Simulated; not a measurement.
# V4O6, a composed functional: a self-consistent calculation at fixed positions

Program: an electronic-structure code (development build), plane waves with its own PAW datasets. The cell is strained, with displaced atoms. It was generated, and needn't be a real material.

## Input

Lengths are in Å, energies in eV and positions fractional. Keys for the starting density, mixing and convergence are left out.

```yaml
crystal:
  lattice:
    - [5.43667582, -0.00216121, 0.00344683]
    - [3.20765671, 4.39479752, -0.00400232]
    - [3.21133702, 1.62492424, 4.07946066]
  atoms:
    - { symbol: V, position: [0.08954445, 0.11611546, 0.09132461] }
    - { symbol: V, position: [0.38019378, 0.38753094, 0.40645285] }
    - { symbol: V, position: [0.90696866, 0.90248759, 0.87928312] }
    - { symbol: V, position: [0.62738653, 0.57953955, 0.6006056] }
    - { symbol: O, position: [0.68719293, 0.82319184, 0.27314977] }
    - { symbol: O, position: [0.26470797, 0.66841457, 0.8203858] }
    - { symbol: O, position: [0.78507538, 0.24900151, 0.69581666] }
    - { symbol: O, position: [0.27829251, 0.21810106, 0.71874619] }
    - { symbol: O, position: [0.76974291, 0.28147345, 0.20767593] }
    - { symbol: O, position: [0.20686146, 0.76131807, 0.28321068] }
kpoints:
  mp_grid: { grid: [3, 3, 3], shift: [0, 0, 0] }
magnetization:
  spin_polarized: false
scf:
  occupations: { method: methfessel_paxton, width: 0.0128 }
hamiltonian:
  pseudopotentials: { kind: paw }
  xc: { exchange: pbe, correlation: pbe, exx: { coeff: 0.201 } }
basis:
  ecutwfc: 420
```

## Result

The hybrid ran on the mesh above. Its free energy and density were then corrected to a 5×5×5 mesh, by adding the change that a PBE run showed between the two meshes.

- Free energy: -15019.1040 eV per cell, -1501.9104 eV per atom (its zero depends on the PAW datasets)
- Valence electrons: 88
- k-points at the start of the run: 14
- Spin: not polarised

Electrons near each atom are the smooth valence density's integral over a sphere (radii in Å: V 1.40, O 0.95). The spheres may overlap, only waves up to 11 Å⁻¹ are summed, and the values aren't ionic charges.

| Atom | Electrons |
|---|---|
| V 1 | 18.13 |
| V 2 | 17.64 |
| V 3 | 16.64 |
| V 4 | 18.22 |
| O 5 | 6.38 |
| O 6 | 6.36 |
| O 7 | 6.99 |
| O 8 | 7.02 |
| O 9 | 6.80 |
| O 10 | 6.44 |

Long-wave Fourier components of the smooth valence density, as its integral over the cell times exp(-iG·r), in electrons:

| h k l | d, Å | Re | Im |
|---|---|---|---|
| 1 1 1 | 4.636 | 2.92 | 0.14 |
| 0 1 0 | 4.085 | -0.60 | -3.44 |
| 0 0 1 | 4.080 | -1.74 | 1.19 |
| 1 0 0 | 4.075 | 2.35 | 0.23 |
| 1 0 1 | 3.642 | 18.6 | -0.95 |
| 1 1 0 | 3.636 | 18.6 | 0.56 |
| 0 1 1 | 3.635 | 19.1 | -0.60 |
| 1 2 1 | 2.697 | -32.4 | -1.73 |
| 1 1 2 | 2.696 | -33.9 | -1.95 |
| 2 1 1 | 2.694 | -34.5 | -4.06 |
| 0 1 -1 | 2.467 | 19.3 | 3.08 |
| 1 -1 0 | 2.465 | 20.2 | 2.26 |
| 1 0 -1 | 2.460 | 21.3 | -1.85 |
| 2 1 2 | 2.332 | 3.53 | -2.16 |

This state isn't known to be the ground state.
